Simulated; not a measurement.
# Hg2S4Y4, a composed functional: a self-consistent calculation at fixed positions

Program: an electronic-structure code (development build), plane waves with its own PAW datasets. The cell is a known structure type with other elements put in, at an estimated volume. It was generated, and needn't be a real material.

## Input

Lengths are in Å, energies in eV and positions fractional. Keys for the starting density, mixing and convergence are left out.

```yaml
crystal:
  lattice:
    - [0.0, 0.0, 6.065791]
    - [6.804994, 0.0, 0.0]
    - [3.402497, 6.202244, -3.032895]
  atoms:
    - { symbol: Hg, position: [0.25, 0.0, 0.0] }
    - { symbol: Hg, position: [0.75, 0.0, 0.0] }
    - { symbol: S, position: [0.8965, 0.2988, 0.793] }
    - { symbol: S, position: [0.1035, 0.7012, 0.207] }
    - { symbol: S, position: [0.6035, 0.0918, 0.207] }
    - { symbol: S, position: [0.3965, 0.9082, 0.793] }
    - { symbol: "Y", position: [0.1478, 0.1972, 0.2956] }
    - { symbol: "Y", position: [0.8522, 0.8028, 0.7044] }
    - { symbol: "Y", position: [0.3522, 0.4928, 0.7044] }
    - { symbol: "Y", position: [0.6478, 0.5072, 0.2956] }
kpoints:
  mp_grid: { grid: [4, 3, 3], shift: [0.0, 0.0, 0.5] }
magnetization:
  spin_polarized: false
scf:
  occupations: { method: fermi_dirac }
  lower_state_search: "off"
hamiltonian:
  pseudopotentials: { kind: paw }
  xc: { exchange: r2scan, correlation: pbe }
basis:
  ecutwfc: 500
```

## Result

- Free energy: -46715.0972 eV per cell, -4671.5097 eV per atom (its zero depends on the PAW datasets)
- Energy extrapolated to zero smearing: -46714.9531 eV per cell
- Valence electrons: 108
- k-points at the start of the run: 14
- Spin: not polarised

Electrons near each atom are the smooth valence density's integral over a sphere (radii in Å: Hg 1.40, S 1.32, Y 1.40). The spheres may overlap, only waves up to 11 Å⁻¹ are summed, and the values aren't ionic charges.

| Atom | Electrons |
|---|---|
| Hg 1 | 19.06 |
| Hg 2 | 19.06 |
| S 3 | 5.47 |
| S 4 | 5.47 |
| S 5 | 5.47 |
| S 6 | 5.47 |
| Y 7 | 8.69 |
| Y 8 | 8.69 |
| Y 9 | 8.69 |
| Y 10 | 8.69 |

Long-wave Fourier components of the smooth valence density, as its integral over the cell times exp(-iG·r), in electrons:

| h k l | d, Å | Re | Im |
|---|---|---|---|
| 0 0 1 | 6.202 | 30.5 | 0.00 |
| 0 1 0 | 5.966 | 28.4 | 0.00 |
| 0 1 1 | 5.966 | 28.4 | 0.00 |
| 1 1 1 | 3.657 | -7.24 | 0.00 |
| 1 1 -1 | 3.657 | 7.25 | 0.00 |
| 1 -1 0 | 3.657 | 7.24 | 0.00 |
| 1 -1 -2 | 3.657 | -7.25 | 0.00 |
| 0 1 2 | 3.534 | 39.5 | 0.00 |
| 0 1 -1 | 3.534 | 39.5 | 0.00 |
| 0 2 1 | 3.402 | 9.28 | 0.00 |
| 0 0 2 | 3.101 | -1.86 | 0.00 |
| 2 0 -1 | 3.033 | 5.92 | 0.00 |
| 0 2 0 | 2.983 | 24.7 | 0.00 |
| 0 2 2 | 2.983 | 24.7 | 0.00 |

This state isn't known to be the ground state.
